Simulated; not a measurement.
# Y2Cl6, HSE06: a self-consistent calculation at fixed positions

Program: an electronic-structure code (development build), plane waves with its own PAW datasets. The cell is a known structure type with other elements put in, at an estimated volume. It was generated, and needn't be a real material.

## Input

Lengths are in Å, energies in eV and positions fractional. Keys for the starting density, mixing and convergence are left out.

```yaml
crystal:
  lattice:
    - [7.358529, 0.0, 0.0]
    - [-3.679265, 6.372676, 0.0]
    - [0.0, 0.0, 4.22567]
  atoms:
    - { symbol: "Y", position: [0.3333, 0.6667, 0.25] }
    - { symbol: "Y", position: [0.6666, 0.3333, 0.75] }
    - { symbol: Cl, position: [0.375, 0.292, 0.25] }
    - { symbol: Cl, position: [0.083, 0.375, 0.75] }
    - { symbol: Cl, position: [0.708, 0.083, 0.25] }
    - { symbol: Cl, position: [0.625, 0.708, 0.75] }
    - { symbol: Cl, position: [0.917, 0.625, 0.25] }
    - { symbol: Cl, position: [0.292, 0.917, 0.75] }
kpoints:
  mp_grid: { grid: [2, 2, 3], shift: [0, 0, 0] }
magnetization:
  spin_polarized: false
scf:
  occupations: { method: fermi_dirac, width: 0.066 }
hamiltonian:
  pseudopotentials: { kind: paw }
  xc: hse06
basis:
  ecutwfc: 420
```

## Result

The hybrid ran on the mesh above. Its free energy and density were then corrected to a 3×3×4 mesh, by adding the change that a PBE run showed between the two meshes.

- Free energy: -14201.6731 eV per cell, -1775.2091 eV per atom (its zero depends on the PAW datasets)
- Valence electrons: 64
- k-points at the start of the run: 8
- Spin: not polarised

Electrons near each atom are the smooth valence density's integral over a sphere (radii in Å: Y 1.40, Cl 1.28). The spheres may overlap, only waves up to 11 Å⁻¹ are summed, and the values aren't ionic charges.

| Atom | Electrons |
|---|---|
| Y 1 | 8.51 |
| Y 2 | 8.51 |
| Cl 3 | 6.25 |
| Cl 4 | 6.25 |
| Cl 5 | 6.25 |
| Cl 6 | 6.25 |
| Cl 7 | 6.25 |
| Cl 8 | 6.25 |

Long-wave Fourier components of the smooth valence density, as the integral over the cell of the density times exp(-iG·r), in electrons:

| h k l | d, Å | Re | Im |
|---|---|---|---|
| 0 1 0 | 6.373 | -9.88 | 0.00 |
| 1 -1 0 | 6.373 | -9.88 | 0.00 |
| 1 0 0 | 6.373 | -9.88 | 0.00 |
| 1 -2 0 | 3.679 | 1.75 | 0.00 |
| 1 1 0 | 3.679 | 1.75 | 0.00 |
| 2 -1 0 | 3.679 | 1.75 | 0.01 |
| 0 1 1 | 3.522 | 3.83 | 0.00 |
| 0 1 -1 | 3.522 | -3.83 | 0.00 |
| 1 -1 1 | 3.522 | 3.82 | 0.00 |
| 1 -1 -1 | 3.522 | -3.82 | 0.00 |
| 1 0 1 | 3.522 | -3.82 | 0.00 |
| 1 0 -1 | 3.522 | 3.82 | 0.00 |
| 0 2 0 | 3.186 | -8.00 | 0.00 |
| 2 -2 0 | 3.186 | -8.00 | 0.00 |

This state isn't known to be the ground state.
